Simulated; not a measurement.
# MgPbLi2, LDA: a self-consistent calculation at fixed positions

Program: an electronic-structure code (development build), plane waves with its own PAW datasets. The cell is a slab in vacuum. It was generated, and needn't be a real material.

## Input

Lengths are in Å, energies in eV and positions fractional. Keys for the starting density, mixing and convergence are left out.

```yaml
crystal:
  lattice:
    - [4.576114, 0.0, 0.0]
    - [2.348682, -4.007441, 0.0]
    - [0.0, 0.0, 14.340125]
  atoms:
    - { symbol: Mg, position: [0.196825, 0.181282, 0.189275] }
    - { symbol: Pb, position: [0.537773, 0.541921, 0.026327] }
    - { symbol: Li, position: [0.539704, 0.592779, 0.251516] }
    - { symbol: Li, position: [0.842009, 0.915045, 0.078794] }
kpoints:
  mp_grid: { grid: [5, 5, 1], shift: [0.0, 0.5, 0.0] }
magnetization:
  spin_polarized: false
scf:
  occupations: { method: fermi_dirac, width: 0.011 }
  lower_state_search: "off"
hamiltonian:
  pseudopotentials: { kind: paw }
  xc: lda
basis:
  ecutwfc: 420
```

## Result

- Free energy: -13905.3737 eV per cell, -3476.3434 eV per atom (its zero depends on the PAW datasets)
- Energy extrapolated to zero smearing: -13905.3735 eV per cell
- Valence electrons: 30
- k-points at the start of the run: 13
- Spin: not polarised

Electrons near each atom are the smooth valence density's integral over a sphere (radii in Å: Mg 1.40, Pb 1.40, Li 1.40). The spheres may overlap, only waves up to 11 Å⁻¹ are summed, and the values aren't ionic charges.

| Atom | Electrons |
|---|---|
| Mg 1 | 8.83 |
| Pb 2 | 11.99 |
| Li 3 | 2.48 |
| Li 4 | 2.70 |

Long-wave Fourier components of the smooth valence density, as the integral over the cell of the density times exp(-iG·r), in electrons:

| h k l | d, Å | Re | Im |
|---|---|---|---|
| 0 0 1 | 14.340 | 19.6 | -15.5 |
| 0 0 2 | 7.170 | 3.86 | -12.6 |
| 0 0 3 | 4.780 | 1.82 | -1.61 |
| 0 1 0 | 4.007 | -5.70 | -2.53 |
| 1 1 0 | 4.000 | 4.13 | -9.49 |
| 1 0 0 | 3.948 | -7.42 | -2.96 |
| 0 1 1 | 3.860 | -10.6 | -0.09 |
| 0 1 -1 | 3.860 | -1.50 | 1.43 |
| 1 1 1 | 3.853 | -0.25 | -2.18 |
| 1 1 -1 | 3.853 | 12.3 | -7.07 |
| 1 0 1 | 3.806 | -12.0 | 1.46 |
| 1 0 -1 | 3.806 | -1.80 | 0.38 |
| 0 0 4 | 3.585 | 8.51 | 0.39 |
| 0 1 2 | 3.498 | -10.7 | 5.67 |

This state isn't known to be the ground state.
